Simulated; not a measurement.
# WCu2S3, r2SCAN with spin-orbit coupling: a self-consistent calculation at fixed positions

Program: an electronic-structure code (development build), plane waves with its own PAW datasets. The cell is a crystal's, with a point defect. It was generated, and needn't be a real material.

## Input

Lengths are in Å, energies in eV and positions fractional. Keys for the starting density, mixing and convergence are left out.

```yaml
crystal:
  lattice:
    - [0.005233, 5.486935, -0.024976]
    - [5.472289, 0.005233, 0.005862]
    - [2.73334, 2.769179, -5.094165]
  atoms:
    - { symbol: W, position: [0.020275, 0.970185, 0.04281] }
    - { symbol: Cu, position: [0.9711, 0.491955, 0.007888] }
    - { symbol: Cu, position: [0.482164, 0.00618, 0.978418] }
    - { symbol: S, position: [0.631744, 0.116981, 0.220266] }
    - { symbol: S, position: [0.927851, 0.848094, 0.78815] }
    - { symbol: S, position: [0.139311, 0.643288, 0.239988] }
kpoints:
  mp_grid: { grid: [4, 4, 4], shift: [0.5, 0.0, 0.0] }
magnetization:
  noncollinear: true
  spin_orbit: true
scf:
  occupations: { method: fermi_dirac }
hamiltonian:
  pseudopotentials: { kind: paw_fr }
  xc: r2scan
basis:
  ecutwfc: 500
```

## Result

- Free energy: -26347.5333 eV per cell, -4391.2556 eV per atom (its zero depends on the PAW datasets)
- Energy extrapolated to zero smearing: -26347.5316 eV per cell
- Valence electrons: 70
- k-points at the start of the run: 32
- Spin: spinor wavefunctions, with every site's spin moment under 0.01 μB

Electrons near each atom are the smooth valence density's integral over a sphere (radii in Å: W 1.40, Cu 1.40, S 1.32). The spheres may overlap, only waves up to 11 Å⁻¹ are summed, and the values aren't ionic charges.

| Atom | Electrons |
|---|---|
| W 1 | 13.01 |
| Cu 2 | 19.08 |
| Cu 3 | 18.78 |
| S 4 | 5.49 |
| S 5 | 5.77 |
| S 6 | 5.86 |

Long-wave Fourier components of the smooth valence density, as its integral over the cell times exp(-iG·r), in electrons:

| h k l | d, Å | Re | Im |
|---|---|---|---|
| 0 0 1 | 5.084 | 46.6 | -5.91 |
| 1 0 1 | 4.847 | 8.75 | -1.29 |
| 0 1 0 | 4.823 | 13.5 | 4.50 |
| 0 1 1 | 4.814 | 8.59 | 3.22 |
| 1 0 0 | 4.811 | 14.0 | 1.56 |
| 1 1 1 | 3.878 | -18.5 | -6.54 |
| 1 -1 0 | 3.871 | -26.8 | -9.02 |
| 1 -1 1 | 3.092 | -21.2 | -2.18 |
| 1 1 2 | 3.091 | -22.6 | -18.0 |
| 1 1 0 | 3.076 | -20.6 | 4.08 |
| 1 -1 -1 | 3.068 | -23.2 | -11.3 |
| 1 0 2 | 2.896 | 4.44 | -7.91 |
| 0 1 -1 | 2.884 | 8.32 | -1.50 |
| 0 1 2 | 2.879 | 3.62 | -0.47 |

This state isn't known to be the ground state.
